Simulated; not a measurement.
# SeCr2, PBE0: a self-consistent calculation at fixed positions

Program: an electronic-structure code (development build), plane waves with its own PAW datasets. The cell is a known structure type with other elements put in, at an estimated volume. It was generated, and needn't be a real material.

## Input

Lengths are in Å, energies in eV and positions fractional. Keys for the starting density, mixing and convergence are left out.

```yaml
crystal:
  lattice:
    - [0.0, 3.020102, 3.020102]
    - [3.020102, 0.0, 3.020102]
    - [3.020102, 3.020102, 0.0]
  atoms:
    - { symbol: Se, position: [0.0, 0.0, 0.0] }
    - { symbol: Cr, position: [0.25, 0.25, 0.25] }
    - { symbol: Cr, position: [0.75, 0.75, 0.75] }
kpoints:
  mp_grid: { grid: [3, 3, 3], shift: [0, 0, 0] }
magnetization:
  spin_polarized: false
scf:
  occupations: { method: gaussian, width: 0.0307 }
hamiltonian:
  pseudopotentials: { kind: paw }
  xc: pbe0
basis:
  ecutwfc: 420
```

## Result

The hybrid ran on the mesh above. Its free energy and density were then corrected to a 5×5×5 mesh, by adding the change that a PBE run showed between the two meshes.

- Free energy: -12218.2503 eV per cell, -4072.7501 eV per atom (its zero depends on the PAW datasets)
- Valence electrons: 44
- k-points at the start of the run: 4
- Spin: not polarised

Electrons near each atom are the smooth valence density's integral over a sphere (radii in Å: Se 1.40, Cr 1.40). The spheres may overlap, only waves up to 11 Å⁻¹ are summed, and the values aren't ionic charges.

| Atom | Electrons |
|---|---|
| Se 1 | 15.29 |
| Cr 2 | 13.14 |
| Cr 3 | 13.14 |

Long-wave Fourier components of the smooth valence density, as its integral over the cell times exp(-iG·r), in electrons:

| h k l | d, Å | Re | Im |
|---|---|---|---|
| 0 0 1 | 3.487 | 11.8 | 0.00 |
| 0 1 0 | 3.487 | 11.8 | 0.00 |
| 1 0 0 | 3.487 | 11.8 | 0.00 |
| 1 1 1 | 3.487 | 11.8 | 0.00 |
| 0 1 1 | 3.020 | -7.92 | 0.00 |
| 1 0 1 | 3.020 | -7.92 | 0.00 |
| 1 1 0 | 3.020 | -7.92 | 0.00 |
| 0 1 -1 | 2.135 | 22.5 | 0.00 |
| 1 0 -1 | 2.135 | 22.5 | 0.00 |
| 1 1 2 | 2.135 | 22.5 | 0.00 |
| 1 2 1 | 2.135 | 22.5 | 0.00 |
| 1 -1 0 | 2.135 | 22.5 | 0.00 |
| 2 1 1 | 2.135 | 22.5 | 0.00 |
| 0 1 2 | 1.821 | 6.96 | 0.00 |

This state isn't known to be the ground state.
